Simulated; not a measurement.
# Si2Se2Zr2, a composed functional: a self-consistent calculation at fixed positions

Program: an electronic-structure code (development build), plane waves with its own PAW datasets. The cell matches entry 9008350 of the Crystallography Open Database, at 1.025 times its volume per atom.

## Input

Lengths are in Å, energies in eV and positions fractional. Keys for the starting density, mixing and convergence are left out.

```yaml
crystal:
  lattice:
    - [3.654478, 0.0, 0.0]
    - [0.0, 3.654478, 0.0]
    - [0.0, 0.0, 8.430307]
  atoms:
    - { symbol: Si, position: [0.0, 0.0, 0.0] }
    - { symbol: Si, position: [0.5, 0.5, 0.0] }
    - { symbol: Se, position: [0.5, 0.0, 0.6219] }
    - { symbol: Se, position: [0.0, 0.5, 0.3781] }
    - { symbol: Zr, position: [0.5, 0.0, 0.2574] }
    - { symbol: Zr, position: [0.0, 0.5, 0.7426] }
kpoints:
  mp_grid: { grid: [3, 3, 1], shift: [0, 0, 0] }
magnetization:
  spin_polarized: false
scf:
  occupations: { method: fermi_dirac }
hamiltonian:
  pseudopotentials: { kind: paw }
  xc: { preset: r2scan0, exx: 0.143 }
basis:
  ecutwfc: 500
```

## Result

The hybrid ran on the mesh above. Its free energy and density were then corrected to a 5×5×2 mesh, by adding the change that an r2SCAN run showed between the two meshes.

- Free energy: -20630.0139 eV per cell, -3438.3357 eV per atom (its zero depends on the PAW datasets)
- Valence electrons: 64
- k-points at the start of the run: 3
- Spin: not polarised

Electrons near each atom are the smooth valence density's integral over a sphere (radii in Å: Si 1.40, Se 1.40, Zr 1.40). The spheres may overlap, only waves up to 11 Å⁻¹ are summed, and the values aren't ionic charges.

| Atom | Electrons |
|---|---|
| Si 1 | 3.49 |
| Si 2 | 3.49 |
| Se 3 | 15.22 |
| Se 4 | 15.22 |
| Zr 5 | 9.97 |
| Zr 6 | 9.97 |

Long-wave Fourier components of the smooth valence density, as its integral over the cell times exp(-iG·r), in electrons:

| h k l | d, Å | Re | Im |
|---|---|---|---|
| 0 0 1 | 8.430 | -15.9 | 0.00 |
| 0 0 2 | 4.215 | -10.8 | 0.00 |
| 0 1 1 | 3.353 | 0.00 | 2.99 |
| 0 1 -1 | 3.353 | 0.00 | -2.99 |
| 1 0 1 | 3.353 | 0.00 | -2.99 |
| 1 0 -1 | 3.353 | 0.00 | 2.99 |
| 0 0 3 | 2.810 | 16.8 | 0.00 |
| 0 1 2 | 2.761 | 0.00 | -19.8 |
| 0 1 -2 | 2.761 | 0.00 | 19.8 |
| 1 0 2 | 2.761 | 0.00 | 19.8 |
| 1 0 -2 | 2.761 | 0.00 | -19.8 |
| 1 1 0 | 2.584 | -28.0 | 0.00 |
| 1 -1 0 | 2.584 | -28.0 | 0.00 |
| 1 1 1 | 2.471 | 15.0 | 0.00 |

This state isn't known to be the ground state.
